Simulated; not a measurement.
# Ca4I2P2, PBEsol: a self-consistent calculation at fixed positions

Program: an electronic-structure code (development build), plane waves with its own PAW datasets. The cell is a crystal's, with a point defect. It was generated, and needn't be a real material.

## Input

Lengths are in Å, energies in eV and positions fractional. Keys for the starting density, mixing and convergence are left out.

```yaml
crystal:
  lattice:
    - [6.43907, 3.701818, -0.081043]
    - [-2.164211, 3.732742, 0.057352]
    - [-2.274038, 1.294489, 7.583517]
  atoms:
    - { symbol: Ca, position: [0.109135, 0.671027, 0.703683] }
    - { symbol: Ca, position: [0.573377, 0.201454, 0.687206] }
    - { symbol: I, position: [0.374971, 0.805754, 0.296322] }
    - { symbol: Ca, position: [0.888838, 0.30827, 0.32538] }
    - { symbol: I, position: [0.99845, 0.001704, 0.982439] }
    - { symbol: Ca, position: [0.49002, 0.578567, 0.955335] }
    - { symbol: P, position: [0.247603, 0.218801, 0.503353] }
    - { symbol: P, position: [0.736575, 0.741043, 0.501233] }
kpoints:
  mp_grid: { grid: [3, 5, 3], shift: [0.5, 0.5, 0.0] }
magnetization:
  spin_polarized: false
scf:
  occupations: { method: fermi_dirac }
  lower_state_search: "off"
hamiltonian:
  pseudopotentials: { kind: paw }
  xc: pbesol
basis:
  ecutwfc: 420
```

## Result

- Free energy: -23522.5829 eV per cell, -2940.3229 eV per atom (its zero depends on the PAW datasets)
- Energy extrapolated to zero smearing: -23522.4893 eV per cell
- Valence electrons: 84
- k-points at the start of the run: 23
- Spin: not polarised

Electrons near each atom are the smooth valence density's integral over a sphere (radii in Å: Ca 1.40, I 1.40, P 1.39). The spheres may overlap, only waves up to 11 Å⁻¹ are summed, and the values aren't ionic charges.

| Atom | Electrons |
|---|---|
| Ca 1 | 8.49 |
| Ca 2 | 8.58 |
| I 3 | 15.03 |
| Ca 4 | 8.45 |
| I 5 | 15.10 |
| Ca 6 | 8.40 |
| P 7 | 4.44 |
| P 8 | 4.38 |

Long-wave Fourier components of the smooth valence density, as the integral over the cell of the density times exp(-iG·r), in electrons:

| h k l | d, Å | Re | Im |
|---|---|---|---|
| 0 0 1 | 7.538 | 0.54 | -1.73 |
| 1 0 0 | 7.303 | 1.12 | -7.35 |
| 1 0 -1 | 5.801 | 11.4 | -2.69 |
| 1 0 1 | 4.823 | 4.28 | 3.09 |
| 0 1 1 | 4.176 | 11.5 | -0.08 |
| 0 1 0 | 4.119 | 7.79 | 7.87 |
| 0 0 2 | 3.769 | -1.31 | 9.36 |
| 1 -1 -1 | 3.705 | 7.46 | -4.66 |
| 1 1 0 | 3.668 | 21.7 | -7.57 |
| 2 0 0 | 3.651 | 19.3 | 7.26 |
| 1 0 -2 | 3.630 | 8.97 | 5.59 |
| 2 0 -1 | 3.550 | -6.74 | -7.51 |
| 1 1 1 | 3.550 | -7.53 | -1.77 |
| 1 -1 0 | 3.512 | -4.47 | 4.02 |

This state isn't known to be the ground state.
